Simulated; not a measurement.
# Cr, r2SCAN: a self-consistent calculation at fixed positions

Program: an electronic-structure code (development build), plane waves with its own PAW datasets. The system is an isolated atom, molecule or cluster in a periodic box.

## Input

Lengths are in Å, energies in eV and positions fractional. Keys for the starting density, mixing and convergence are left out.

```yaml
crystal:
  lattice:
    - [10.585745, 0.0, 0.0]
    - [0.0, 10.585745, 0.0]
    - [0.0, 0.0, 10.585745]
  atoms:
    - { symbol: Cr, position: [0.5, 0.5, 0.5], spin: 6.0 }
kpoints:
  mp_grid: { grid: [1, 1, 1], shift: [0.0, 0.0, 0.0] }
magnetization:
  spin_polarized: true
scf:
  occupations: { method: gaussian, width: 0.1055 }
hamiltonian:
  pseudopotentials: { kind: paw }
  xc: r2scan
basis:
  ecutwfc: 500
```

## Result

- Free energy: -3379.2292 eV per cell, -3379.2292 eV per atom (its zero depends on the PAW datasets)
- Energy extrapolated to zero smearing: -3379.2292 eV per cell
- Valence electrons: 14
- k-points at the start of the run: 1
- Spin: collinear
- Total spin moment of the cell: about -6.0 μB

Electrons near each atom are the smooth valence density's integral over a sphere (radii in Å: Cr 1.40). The spheres may overlap, only waves up to 11 Å⁻¹ are summed, and the values aren't ionic charges. The spin moments are the program's own, from other spheres that don't overlap.

| Atom | Electrons | Spin moment, μB |
|---|---|---|
| Cr 1 | 12.80 | -6.00 |

Long-wave Fourier components of the smooth valence density, as its integral over the cell times exp(-iG·r), in electrons:

| h k l | d, Å | Re | Im |
|---|---|---|---|
| 0 0 1 | 10.586 | -13.4 | 0.00 |
| 0 1 0 | 10.586 | -13.4 | 0.00 |
| 1 0 0 | 10.586 | -13.4 | 0.00 |
| 0 1 1 | 7.485 | 12.9 | 0.00 |
| 0 1 -1 | 7.485 | 12.9 | 0.00 |
| 1 0 1 | 7.485 | 12.9 | 0.00 |
| 1 0 -1 | 7.485 | 12.9 | 0.00 |
| 1 1 0 | 7.485 | 12.9 | 0.00 |
| 1 -1 0 | 7.485 | 12.9 | 0.00 |
| 1 1 1 | 6.112 | -12.5 | 0.00 |
| 1 1 -1 | 6.112 | -12.5 | 0.00 |
| 1 -1 1 | 6.112 | -12.5 | 0.00 |
| 1 -1 -1 | 6.112 | -12.5 | 0.00 |
| 0 0 2 | 5.293 | 12.1 | 0.00 |

This state isn't known to be the ground state.
